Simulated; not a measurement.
# HgAl2, PBE: a self-consistent calculation at fixed positions

Program: an electronic-structure code (development build), plane waves with its own PAW datasets. The cell is a known structure type with other elements put in, then strained and with its atoms displaced. It was generated, and needn't be a real material.

## Input

Lengths are in Å, energies in eV and positions fractional. Keys for the starting density, mixing and convergence are left out.

```yaml
crystal:
  lattice:
    - [0.001542, 3.258013, 3.272062]
    - [3.263925, 0.000937, 3.272667]
    - [3.257327, 3.25202, 0.007534]
  atoms:
    - { symbol: Hg, position: [0.00028, 0.007482, 0.973339] }
    - { symbol: Al, position: [0.194096, 0.258802, 0.287271] }
    - { symbol: Al, position: [0.756132, 0.749287, 0.749344] }
kpoints:
  mp_grid: { grid: [5, 5, 5], shift: [0.5, 0.0, 0.5] }
magnetization:
  spin_polarized: false
scf:
  occupations: { method: gaussian, width: 0.0978 }
  lower_state_search: "off"
hamiltonian:
  pseudopotentials: { kind: paw }
  xc: pbe
basis:
  ecutwfc: 420
```

## Result

- Free energy: -14887.8007 eV per cell, -4962.6002 eV per atom (its zero depends on the PAW datasets)
- Energy extrapolated to zero smearing: -14887.7976 eV per cell
- Valence electrons: 26
- k-points at the start of the run: 63
- Spin: not polarised

Electrons near each atom are the smooth valence density's integral over a sphere (radii in Å: Hg 1.40, Al 1.40). The spheres may overlap, only waves up to 11 Å⁻¹ are summed, and the values aren't ionic charges.

| Atom | Electrons |
|---|---|
| Hg 1 | 18.77 |
| Al 2 | 1.87 |
| Al 3 | 1.84 |

Long-wave Fourier components of the smooth valence density, as its integral over the cell times exp(-iG·r), in electrons:

| h k l | d, Å | Re | Im |
|---|---|---|---|
| 1 1 1 | 3.769 | 14.5 | 1.74 |
| 0 1 0 | 3.768 | 14.6 | -0.69 |
| 1 0 0 | 3.767 | 15.0 | 0.03 |
| 0 0 1 | 3.758 | 14.2 | 2.48 |
| 1 1 0 | 3.269 | 12.1 | -0.82 |
| 0 1 1 | 3.260 | 12.0 | 1.79 |
| 1 0 1 | 3.255 | 11.9 | 2.15 |
| 1 2 1 | 2.311 | 9.37 | 0.68 |
| 2 1 1 | 2.309 | 9.37 | 1.11 |
| 1 0 -1 | 2.305 | 9.24 | -1.59 |
| 1 -1 0 | 2.305 | 9.40 | 0.43 |
| 0 1 -1 | 2.304 | 9.12 | -2.01 |
| 1 1 2 | 2.301 | 8.93 | 2.66 |
| 2 2 1 | 1.972 | 7.37 | 0.48 |

This state isn't known to be the ground state.
